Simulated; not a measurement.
# SnCs2Cl6, a composed functional: a self-consistent calculation at fixed positions

Program: an electronic-structure code (development build), plane waves with its own PAW datasets. The cell is a slab in vacuum. It was generated, and needn't be a real material.

## Input

Lengths are in Å, energies in eV and positions fractional. Keys for the starting density, mixing and convergence are left out.

```yaml
crystal:
  lattice:
    - [7.004771, 0.0, 0.0]
    - [3.680226, 6.30133, 0.0]
    - [0.0, 0.0, 19.94057094]
  atoms:
    - { symbol: Sn, position: [0.140631, 0.160191, 0.49533835] }
    - { symbol: Cs, position: [0.514189, 0.474657, 0.56800648] }
    - { symbol: Cs, position: [0.835151, 0.852305, 0.4263515] }
    - { symbol: Cl, position: [0.509086, 0.980463, 0.57293274] }
    - { symbol: Cl, position: [0.321644, 0.306776, 0.43702706] }
    - { symbol: Cl, position: [0.833801, 0.309802, 0.42626663] }
    - { symbol: Cl, position: [0.985218, 0.025725, 0.57373337] }
    - { symbol: Cl, position: [0.993604, 0.470812, 0.56517226] }
    - { symbol: Cl, position: [0.329925, 0.829316, 0.43648904] }
kpoints:
  mp_grid: { grid: [3, 3, 1], shift: [0.5, 0.5, 0.0] }
magnetization:
  spin_polarized: false
scf:
  occupations: { method: cold, width: 0.1428 }
  lower_state_search: "off"
hamiltonian:
  pseudopotentials: { kind: paw }
  xc: { exchange: r2scan, correlation: pbe }
efield:
  axis: 3
  dipole_correction: true
  amplitude: -0.209
basis:
  ecutwfc: 500
```

## Result

- Free energy: -23926.5485 eV per cell, -2658.5054 eV per atom (its zero depends on the PAW datasets)
- Energy extrapolated to zero smearing: -23926.5485 eV per cell
- Valence electrons: 74
- k-points at the start of the run: 5
- Spin: not polarised

Electrons near each atom are the smooth valence density's integral over a sphere (radii in Å: Sn 1.40, Cs 1.40, Cl 1.28). The spheres may overlap, only waves up to 11 Å⁻¹ are summed, and the values aren't ionic charges.

| Atom | Electrons |
|---|---|
| Sn 1 | 12.34 |
| Cs 2 | 6.71 |
| Cs 3 | 6.70 |
| Cl 4 | 6.23 |
| Cl 5 | 6.32 |
| Cl 6 | 6.33 |
| Cl 7 | 6.29 |
| Cl 8 | 6.29 |
| Cl 9 | 6.29 |

Long-wave Fourier components of the smooth valence density, as the integral over the cell of the density times exp(-iG·r), in electrons:

| h k l | d, Å | Re | Im |
|---|---|---|---|
| 0 0 1 | 19.941 | -67.1 | -0.10 |
| 0 0 2 | 9.970 | 48.9 | 0.31 |
| 0 0 3 | 6.647 | -25.3 | -0.68 |
| 0 1 0 | 6.301 | 8.45 | -13.1 |
| 1 1 0 | 6.195 | -2.85 | -12.2 |
| 1 0 0 | 6.049 | 7.65 | -7.20 |
| 0 1 1 | 6.008 | -7.52 | 11.7 |
| 0 1 -1 | 6.008 | -8.28 | 13.5 |
| 1 1 1 | 5.916 | 3.63 | 12.2 |
| 1 1 -1 | 5.916 | 2.32 | 11.8 |
| 1 0 1 | 5.788 | -7.75 | 6.39 |
| 1 0 -1 | 5.788 | -7.04 | 8.74 |
| 0 1 2 | 5.327 | 5.94 | -9.69 |
| 0 1 -2 | 5.327 | 6.98 | -13.0 |

This state isn't known to be the ground state.
